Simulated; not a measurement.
# IrY, PBEsol: a self-consistent calculation at fixed positions

Program: an electronic-structure code (development build), plane waves with its own PAW datasets. The cell is a known structure type with other elements put in, at an estimated volume. It was generated, and needn't be a real material.

## Input

Lengths are in Å, energies in eV and positions fractional. Keys for the starting density, mixing and convergence are left out.

```yaml
crystal:
  lattice:
    - [3.41602692, 0.0, 0.0]
    - [0.0, 3.41602692, 0.0]
    - [0.0, 0.0, 3.41602692]
  atoms:
    - { symbol: Ir, position: [0.5, 0.5, 0.5] }
    - { symbol: "Y", position: [0.0, 0.0, 0.0] }
kpoints:
  mp_grid: { grid: [5, 5, 5], shift: [0.5, 0.5, 0.5] }
magnetization:
  spin_polarized: false
scf:
  occupations: { method: fermi_dirac }
  lower_state_search: "off"
hamiltonian:
  pseudopotentials: { kind: paw }
  xc: pbesol
basis:
  ecutwfc: 420
```

## Result

- Free energy: -15595.3878 eV per cell, -7797.6939 eV per atom (its zero depends on the PAW datasets)
- Energy extrapolated to zero smearing: -15595.3409 eV per cell
- Valence electrons: 28
- k-points at the start of the run: 10
- Spin: not polarised

Electrons near each atom are the smooth valence density's integral over a sphere (radii in Å: Ir 1.40, Y 1.40). The spheres may overlap, only waves up to 11 Å⁻¹ are summed, and the values aren't ionic charges.

| Atom | Electrons |
|---|---|
| Ir 1 | 15.91 |
| Y 2 | 9.08 |

Long-wave Fourier components of the smooth valence density, as its integral over the cell times exp(-iG·r), in electrons:

| h k l | d, Å | Re | Im |
|---|---|---|---|
| 0 0 1 | 3.416 | -5.15 | 0.00 |
| 0 1 0 | 3.416 | -5.15 | 0.00 |
| 1 0 0 | 3.416 | -5.15 | 0.00 |
| 0 1 1 | 2.416 | 11.6 | 0.00 |
| 0 1 -1 | 2.416 | 11.6 | 0.00 |
| 1 0 1 | 2.416 | 11.6 | 0.00 |
| 1 0 -1 | 2.416 | 11.6 | 0.00 |
| 1 1 0 | 2.416 | 11.6 | 0.00 |
| 1 -1 0 | 2.416 | 11.6 | 0.00 |
| 1 1 1 | 1.972 | -2.69 | 0.00 |
| 1 1 -1 | 1.972 | -2.69 | 0.00 |
| 1 -1 1 | 1.972 | -2.69 | 0.00 |
| 1 -1 -1 | 1.972 | -2.69 | 0.00 |
| 0 0 2 | 1.708 | 5.94 | 0.00 |

This state isn't known to be the ground state.
